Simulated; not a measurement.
# YSb3, r2SCAN: a self-consistent calculation at fixed positions

Program: an electronic-structure code (development build), plane waves with its own PAW datasets. The cell is a known structure type with other elements put in, then strained and with its atoms displaced. It was generated, and needn't be a real material.

## Input

Lengths are in Å, energies in eV and positions fractional. Keys for the starting density, mixing and convergence are left out.

```yaml
crystal:
  lattice:
    - [4.724837, -0.085328, -0.019139]
    - [-0.085328, 4.803981, 0.131103]
    - [-0.019139, 0.131103, 4.686257]
  atoms:
    - { symbol: "Y", position: [0.064621, 0.986779, 0.024802] }
    - { symbol: Sb, position: [0.974166, 0.521731, 0.447771] }
    - { symbol: Sb, position: [0.495586, 0.975818, 0.48099] }
    - { symbol: Sb, position: [0.434787, 0.51458, 0.994705] }
kpoints:
  mp_grid: { grid: [4, 4, 4], shift: [0.0, 0.0, 0.0] }
magnetization:
  spin_polarized: false
scf:
  occupations: { method: tetrahedron }
  lower_state_search: "off"
hamiltonian:
  pseudopotentials: { kind: paw }
  xc: r2scan
basis:
  ecutwfc: 500
```

## Result

- Free energy: -23358.0447 eV per cell, -5839.5112 eV per atom (its zero depends on the PAW datasets)
- Valence electrons: 56
- k-points at the start of the run: 36
- Spin: not polarised

Electrons near each atom are the smooth valence density's integral over a sphere (radii in Å: Y 1.40, Sb 1.40). The spheres may overlap, only waves up to 11 Å⁻¹ are summed, and the values aren't ionic charges.

| Atom | Electrons |
|---|---|
| Y 1 | 8.93 |
| Sb 2 | 13.12 |
| Sb 3 | 13.13 |
| Sb 4 | 13.16 |

Long-wave Fourier components of the smooth valence density, as its integral over the cell times exp(-iG·r), in electrons:

| h k l | d, Å | Re | Im |
|---|---|---|---|
| 0 1 0 | 4.796 | -4.06 | 5.15 |
| 1 0 0 | 4.723 | -3.89 | -6.27 |
| 0 0 1 | 4.681 | -3.42 | -6.04 |
| 0 1 1 | 3.446 | -3.69 | -0.66 |
| 1 -1 0 | 3.426 | -5.34 | 0.09 |
| 1 0 -1 | 3.336 | -3.30 | -4.31 |
| 1 0 1 | 3.313 | -2.85 | -10.5 |
| 1 1 0 | 3.307 | -4.54 | -0.85 |
| 0 1 -1 | 3.261 | -5.06 | -1.92 |
| 1 -1 -1 | 2.825 | 28.7 | -0.10 |
| 1 1 1 | 2.744 | 27.4 | 5.87 |
| 1 -1 1 | 2.708 | 25.2 | 6.01 |
| 1 1 -1 | 2.659 | 27.6 | -0.40 |
| 0 2 0 | 2.398 | 24.5 | -0.43 |

This state isn't known to be the ground state.
